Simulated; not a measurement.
# Tm4O8Pb4, a composed functional: a self-consistent calculation at fixed positions

Program: an electronic-structure code (development build), plane waves with its own PAW datasets. The cell is a known structure type with other elements put in, then strained and with its atoms displaced. It was generated, and needn't be a real material.

## Input

Lengths are in Å, energies in eV and positions fractional. Keys for the starting density, mixing and convergence are left out.

```yaml
crystal:
  lattice:
    - [3.716348, -0.004863, 0.152289]
    - [-0.008195, 5.804101, 0.03422]
    - [0.497227, 0.066298, 11.913826]
  atoms:
    - { symbol: Tm, position: [0.257315, 0.105417, 0.142695] }
    - { symbol: Tm, position: [0.744014, 0.395452, 0.644267] }
    - { symbol: Tm, position: [0.743408, 0.896278, 0.862114] }
    - { symbol: Tm, position: [0.250982, 0.598369, 0.362438] }
    - { symbol: O, position: [0.250422, 0.236877, 0.471085] }
    - { symbol: O, position: [0.73744, 0.258008, 0.971833] }
    - { symbol: O, position: [0.759228, 0.770036, 0.529336] }
    - { symbol: O, position: [0.254634, 0.73427, 0.029474] }
    - { symbol: O, position: [0.257999, 0.652163, 0.747653] }
    - { symbol: O, position: [0.738763, 0.844001, 0.24277] }
    - { symbol: O, position: [0.746338, 0.354282, 0.251215] }
    - { symbol: O, position: [0.251432, 0.142525, 0.755388] }
    - { symbol: Pb, position: [0.251237, 0.895721, 0.61002] }
    - { symbol: Pb, position: [0.750384, 0.594635, 0.108127] }
    - { symbol: Pb, position: [0.744425, 0.093664, 0.389575] }
    - { symbol: Pb, position: [0.24438, 0.402424, 0.893238] }
kpoints:
  mp_grid: { grid: [5, 3, 2], shift: [0.5, 0.5, 0.0] }
magnetization:
  spin_polarized: false
scf:
  occupations: { method: fermi_dirac }
  lower_state_search: standard
hamiltonian:
  pseudopotentials: { kind: paw }
  xc: { exchange: r2scan, correlation: pbe }
basis:
  ecutwfc: 500
```

## Result

- Free energy: -103908.6324 eV per cell, -6494.2895 eV per atom (its zero depends on the PAW datasets)
- Energy extrapolated to zero smearing: -103908.0717 eV per cell
- Valence electrons: 196
- k-points at the start of the run: 16
- Spin: not polarised

Electrons near each atom are the smooth valence density's integral over a sphere (radii in Å: Tm 1.40, O 0.95, Pb 1.40). The spheres may overlap, only waves up to 11 Å⁻¹ are summed, and the values aren't ionic charges.

| Atom | Electrons |
|---|---|
| Tm 1 | 20.79 |
| Tm 2 | 20.79 |
| Tm 3 | 20.79 |
| Tm 4 | 20.80 |
| O 5 | 5.68 |
| O 6 | 5.69 |
| O 7 | 5.70 |
| O 8 | 5.69 |
| O 9 | 5.72 |
| O 10 | 5.71 |
| O 11 | 5.71 |
| O 12 | 5.69 |
| Pb 13 | 12.23 |
| Pb 14 | 12.25 |
| Pb 15 | 12.16 |
| Pb 16 | 12.18 |

Long-wave Fourier components of the smooth valence density, as its integral over the cell times exp(-iG·r), in electrons:

| h k l | d, Å | Re | Im |
|---|---|---|---|
| 0 0 1 | 11.883 | 0.78 | 0.02 |
| 0 0 2 | 5.941 | -7.89 | 0.22 |
| 0 1 0 | 5.804 | -0.39 | 0.02 |
| 0 1 1 | 5.239 | 9.53 | -0.19 |
| 0 1 -1 | 5.191 | 11.1 | -0.64 |
| 0 1 2 | 4.176 | -13.1 | 1.42 |
| 0 1 -2 | 4.128 | 13.2 | 1.12 |
| 0 0 3 | 3.961 | 0.23 | -0.54 |
| 1 0 0 | 3.707 | -3.39 | -0.05 |
| 1 0 1 | 3.625 | -15.7 | 1.25 |
| 1 0 -1 | 3.458 | 14.0 | 0.93 |
| 0 1 3 | 3.289 | -37.1 | 1.84 |
| 1 0 2 | 3.268 | 1.38 | -0.07 |
| 0 1 -3 | 3.254 | -36.1 | -2.74 |

This state isn't known to be the ground state.
